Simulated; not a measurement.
# Rb2Pt3Se4, PBE: a self-consistent calculation at fixed positions

Program: an electronic-structure code (development build), plane waves with its own PAW datasets. The cell is a known structure type with other elements put in, at an estimated volume. It was generated, and needn't be a real material.

## Input

Lengths are in Å, energies in eV and positions fractional. Keys for the starting density, mixing and convergence are left out.

```yaml
crystal:
  lattice:
    - [-3.298103, 5.594904, 0.0]
    - [3.298103, 0.0, 6.864596]
    - [3.298103, 5.594904, 0.0]
  atoms:
    - { symbol: Rb, position: [0.343, 0.686, 0.657] }
    - { symbol: Rb, position: [0.657, 0.314, 0.343] }
    - { symbol: Pt, position: [0.0, 0.0, 0.0] }
    - { symbol: Se, position: [0.29, 0.24, 0.05] }
    - { symbol: Se, position: [0.95, 0.24, 0.71] }
    - { symbol: Se, position: [0.71, 0.76, 0.95] }
    - { symbol: Se, position: [0.05, 0.76, 0.29] }
    - { symbol: Pt, position: [0.0, 0.0, 0.5] }
    - { symbol: Pt, position: [0.5, 0.0, 0.0] }
kpoints:
  mp_grid: { grid: [4, 3, 4], shift: [0.5, 0.0, 0.5] }
magnetization:
  spin_polarized: false
scf:
  occupations: { method: fermi_dirac }
  lower_state_search: "off"
hamiltonian:
  pseudopotentials: { kind: paw }
  xc: pbe
basis:
  ecutwfc: 420
```

## Result

- Free energy: -65986.1086 eV per cell, -7331.7898 eV per atom (its zero depends on the PAW datasets)
- Energy extrapolated to zero smearing: -65986.1067 eV per cell
- Valence electrons: 136
- k-points at the start of the run: 16
- Spin: not polarised

Electrons near each atom are the smooth valence density's integral over a sphere (radii in Å: Rb 1.40, Pt 1.40, Se 1.40). The spheres may overlap, only waves up to 11 Å⁻¹ are summed, and the values aren't ionic charges.

| Atom | Electrons |
|---|---|
| Rb 1 | 7.46 |
| Rb 2 | 7.46 |
| Pt 3 | 17.02 |
| Se 4 | 15.15 |
| Se 5 | 15.15 |
| Se 6 | 15.15 |
| Se 7 | 15.15 |
| Pt 8 | 17.05 |
| Pt 9 | 17.05 |

Long-wave Fourier components of the smooth valence density, as its integral over the cell times exp(-iG·r), in electrons:

| h k l | d, Å | Re | Im |
|---|---|---|---|
| 0 1 0 | 6.865 | 46.7 | 0.00 |
| 1 0 1 | 5.595 | -32.0 | 0.00 |
| 0 0 1 | 5.250 | 27.3 | 0.00 |
| 0 1 1 | 5.250 | 27.3 | 0.00 |
| 1 0 0 | 5.250 | 27.3 | 0.00 |
| 1 -1 0 | 5.250 | 27.3 | 0.00 |
| 1 1 1 | 4.337 | -20.2 | 0.00 |
| 1 -1 1 | 4.337 | -20.2 | 0.00 |
| 0 1 -1 | 3.564 | 7.52 | 0.00 |
| 0 2 1 | 3.564 | 7.52 | 0.00 |
| 1 1 0 | 3.564 | 7.52 | 0.00 |
| 1 -2 0 | 3.564 | 7.52 | 0.00 |
| 0 2 0 | 3.432 | -17.0 | 0.00 |
| 1 -1 -1 | 3.298 | 43.4 | 0.00 |

This state isn't known to be the ground state.
